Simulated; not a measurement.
# Hg2Ti4O8, PBE +U: a self-consistent calculation at fixed positions

Program: an electronic-structure code (development build), plane waves with its own PAW datasets. The cell is a known structure type with other elements put in, then strained and with its atoms displaced. It was generated, and needn't be a real material.

## Input

Lengths are in Å, energies in eV and positions fractional. Keys for the starting density, mixing and convergence are left out.

```yaml
crystal:
  lattice:
    - [0.026181, 4.538027, 4.532304]
    - [4.58458, -0.022893, 4.581378]
    - [4.530406, 4.532927, 0.031281]
  atoms:
    - { symbol: Hg, position: [0.006377, 0.006621, 0.994971] }
    - { symbol: Hg, position: [0.242529, 0.267168, 0.252351] }
    - { symbol: Ti, position: [0.630292, 0.63119, 0.633895] }
    - { symbol: Ti, position: [0.11111, 0.613789, 0.655162] }
    - { symbol: Ti, position: [0.631474, 0.621012, 0.1283] }
    - { symbol: Ti, position: [0.623569, 0.102286, 0.638716] }
    - { symbol: O, position: [0.407845, 0.37522, 0.396871] }
    - { symbol: O, position: [0.430322, 0.850722, 0.851168] }
    - { symbol: O, position: [0.35578, 0.419455, 0.858454] }
    - { symbol: O, position: [0.852324, 0.421139, 0.873076] }
    - { symbol: O, position: [0.841699, 0.403724, 0.368848] }
    - { symbol: O, position: [0.854636, 0.859895, 0.857525] }
    - { symbol: O, position: [0.360984, 0.838931, 0.415568] }
    - { symbol: O, position: [0.863834, 0.87081, 0.395847] }
kpoints:
  mp_grid: { grid: [4, 4, 4], shift: [0.5, 0.0, 0.5] }
magnetization:
  spin_polarized: true
scf:
  occupations: { method: methfessel_paxton, width: 0.0904 }
hamiltonian:
  pseudopotentials: { kind: paw }
  xc: pbe
  hubbard:
    projectors: all-electron-ortho-atomic
    sites: [{ species: Ti, l: d, u: 4.72, j: 0.99 }]
total_charge: 1
basis:
  ecutwfc: 420
```

## Result

- Free energy: -42173.7143 eV per cell, -3012.4082 eV per atom (its zero depends on the PAW datasets)
- Energy extrapolated to zero smearing: -42173.7143 eV per cell
- Valence electrons: 135
- k-points at the start of the run: 32
- Spin: collinear
- Total spin moment of the cell: about 1.0 μB

Electrons near each atom are the smooth valence density's integral over a sphere (radii in Å: Hg 1.40, Ti 1.40, O 0.95). The spheres may overlap, only waves up to 11 Å⁻¹ are summed, and the values aren't ionic charges. The spin moments are the program's own, from other spheres that don't overlap.

| Atom | Electrons | Spin moment, μB |
|---|---|---|
| Hg 1 | 18.54 | 0.00 |
| Hg 2 | 18.68 | 0.00 |
| Ti 3 | 10.94 | 0.67 |
| Ti 4 | 10.84 | 0.00 |
| Ti 5 | 10.96 | -0.69 |
| Ti 6 | 10.89 | 0.70 |
| O 7 | 5.65 | -0.01 |
| O 8 | 5.73 | 0.00 |
| O 9 | 5.66 | 0.00 |
| O 10 | 5.71 | 0.00 |
| O 11 | 5.66 | 0.00 |
| O 12 | 5.70 | -0.01 |
| O 13 | 5.60 | 0.00 |
| O 14 | 5.65 | 0.01 |

Long-wave Fourier components of the smooth valence density, as its integral over the cell times exp(-iG·r), in electrons:

| h k l | d, Å | Re | Im |
|---|---|---|---|
| 0 1 0 | 5.296 | -2.79 | 2.02 |
| 1 1 1 | 5.260 | 1.40 | -2.30 |
| 1 0 0 | 5.220 | 1.50 | 1.01 |
| 0 0 1 | 5.212 | 1.79 | 2.69 |
| 1 0 1 | 4.547 | 1.75 | -0.93 |
| 0 1 1 | 4.544 | -6.80 | 1.76 |
| 1 1 0 | 4.541 | -3.38 | -0.58 |
| 1 2 1 | 3.241 | 27.3 | -5.11 |
| 1 -1 0 | 3.224 | 27.3 | 2.84 |
| 0 1 -1 | 3.219 | 27.0 | -2.43 |
| 2 1 1 | 3.207 | 28.0 | 1.33 |
| 1 1 2 | 3.204 | 26.9 | -1.18 |
| 1 0 -1 | 3.184 | 26.9 | 1.27 |
| 0 2 1 | 2.759 | 24.3 | 18.7 |

This state isn't known to be the ground state.
